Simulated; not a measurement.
# AuBr, a composed functional: a self-consistent calculation at fixed positions

Program: an electronic-structure code (development build), plane waves with its own PAW datasets. The cell is a known structure type with other elements put in, at an estimated volume. It was generated, and needn't be a real material.

## Input

Lengths are in Å, energies in eV and positions fractional. Keys for the starting density, mixing and convergence are left out.

```yaml
crystal:
  lattice:
    - [0.0, 2.898439, 2.898439]
    - [2.898439, 0.0, 2.898439]
    - [2.898439, 2.898439, 0.0]
  atoms:
    - { symbol: Au, position: [0.5, 0.5, 0.5] }
    - { symbol: Br, position: [0.0, 0.0, 0.0] }
kpoints:
  mp_grid: { grid: [3, 3, 3], shift: [0, 0, 0] }
magnetization:
  spin_polarized: false
scf:
  occupations: { method: fermi_dirac }
hamiltonian:
  pseudopotentials: { kind: paw }
  xc:
    exchange: pbe
    correlation: pbe
    exx: { coeff: 0.177, omega: 0.176 }
basis:
  ecutwfc: 420
```

## Result

The hybrid ran on the mesh above. Its free energy and density were then corrected to a 5×5×5 mesh, by adding the change that a PBE run showed between the two meshes.

- Free energy: -15935.4579 eV per cell, -7967.7290 eV per atom (its zero depends on the PAW datasets)
- Valence electrons: 26
- k-points at the start of the run: 4
- Spin: not polarised

Electrons near each atom are the smooth valence density's integral over a sphere (radii in Å: Au 1.40, Br 1.40). The spheres may overlap, only waves up to 11 Å⁻¹ are summed, and the values aren't ionic charges.

| Atom | Electrons |
|---|---|
| Au 1 | 17.62 |
| Br 2 | 6.01 |

Long-wave Fourier components of the smooth valence density, as the integral over the cell of the density times exp(-iG·r), in electrons:

| h k l | d, Å | Re | Im |
|---|---|---|---|
| 0 0 1 | 3.347 | -9.45 | 0.00 |
| 0 1 0 | 3.347 | -9.45 | 0.00 |
| 1 0 0 | 3.347 | -9.45 | 0.00 |
| 1 1 1 | 3.347 | -9.45 | 0.00 |
| 0 1 1 | 2.898 | 14.0 | 0.00 |
| 1 0 1 | 2.898 | 14.0 | 0.00 |
| 1 1 0 | 2.898 | 14.0 | 0.00 |
| 0 1 -1 | 2.050 | 8.31 | 0.00 |
| 1 0 -1 | 2.050 | 8.31 | 0.00 |
| 1 1 2 | 2.050 | 8.31 | 0.00 |
| 1 -1 0 | 2.050 | 8.31 | 0.00 |
| 1 2 1 | 2.050 | 8.31 | 0.00 |
| 2 1 1 | 2.050 | 8.31 | 0.00 |
| 0 1 2 | 1.748 | -5.32 | 0.00 |

This state isn't known to be the ground state.
